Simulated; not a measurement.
# Ga8Cu4, PBE: a self-consistent calculation at fixed positions

Program: an electronic-structure code (development build), plane waves with its own PAW datasets. The cell is strained, with displaced atoms. It was generated, and needn't be a real material.

## Input

Lengths are in Å, energies in eV and positions fractional. Keys for the starting density, mixing and convergence are left out.

```yaml
crystal:
  lattice:
    - [5.640333, -0.007611, -0.091051]
    - [-0.007611, 5.690695, -0.244712]
    - [2.726236, -0.256257, 5.714085]
  atoms:
    - { symbol: Ga, position: [0.124042, 0.230164, 0.276352] }
    - { symbol: Ga, position: [0.087643, 0.765274, 0.29476] }
    - { symbol: Ga, position: [0.608106, 0.226495, 0.28779] }
    - { symbol: Ga, position: [0.617144, 0.747418, 0.281908] }
    - { symbol: Ga, position: [0.409055, 0.25065, 0.700077] }
    - { symbol: Ga, position: [0.392835, 0.749467, 0.715531] }
    - { symbol: Ga, position: [0.903684, 0.229993, 0.709533] }
    - { symbol: Ga, position: [0.911345, 0.765118, 0.712087] }
    - { symbol: Cu, position: [0.989845, 0.995907, 0.984655] }
    - { symbol: Cu, position: [0.986473, 0.489851, 0.016018] }
    - { symbol: Cu, position: [0.497823, 0.982018, 0.009678] }
    - { symbol: Cu, position: [0.475788, 0.500369, 0.00718] }
kpoints:
  mp_grid: { grid: [4, 3, 3], shift: [0.0, 0.0, 0.5] }
magnetization:
  spin_polarized: false
scf:
  occupations: { method: fermi_dirac }
  lower_state_search: "off"
hamiltonian:
  pseudopotentials: { kind: paw }
  xc: pbe
basis:
  ecutwfc: 420
```

## Result

- Free energy: -56765.0808 eV per cell, -4730.4234 eV per atom (its zero depends on the PAW datasets)
- Energy extrapolated to zero smearing: -56765.0350 eV per cell
- Valence electrons: 180
- k-points at the start of the run: 19
- Spin: not polarised

Electrons near each atom are the smooth valence density's integral over a sphere (radii in Å: Ga 1.40, Cu 1.40). The spheres may overlap, only waves up to 11 Å⁻¹ are summed, and the values aren't ionic charges.

| Atom | Electrons |
|---|---|
| Ga 1 | 12.17 |
| Ga 2 | 12.23 |
| Ga 3 | 12.19 |
| Ga 4 | 12.17 |
| Ga 5 | 12.07 |
| Ga 6 | 12.11 |
| Ga 7 | 12.11 |
| Ga 8 | 12.21 |
| Cu 9 | 18.85 |
| Cu 10 | 18.66 |
| Cu 11 | 18.79 |
| Cu 12 | 18.64 |

Long-wave Fourier components of the smooth valence density, as its integral over the cell times exp(-iG·r), in electrons:

| h k l | d, Å | Re | Im |
|---|---|---|---|
| 0 0 1 | 5.741 | 47.9 | -2.30 |
| 0 1 0 | 5.675 | 6.40 | 1.55 |
| 1 0 0 | 5.128 | 1.14 | -0.21 |
| 1 0 1 | 4.997 | 1.33 | 1.80 |
| 0 1 -1 | 4.223 | -1.03 | 0.02 |
| 0 1 1 | 3.871 | -1.82 | 3.07 |
| 1 1 0 | 3.871 | 1.62 | 2.79 |
| 1 -1 1 | 3.831 | -2.86 | 7.35 |
| 1 -1 0 | 3.741 | 3.55 | 2.36 |
| 1 1 1 | 3.674 | -2.22 | 5.08 |
| 1 0 -1 | 3.216 | -1.20 | -1.86 |
| 1 0 2 | 3.120 | -2.36 | 3.11 |
| 1 1 -1 | 2.886 | 0.59 | -10.2 |
| 0 0 2 | 2.871 | -6.17 | -5.31 |

This state isn't known to be the ground state.
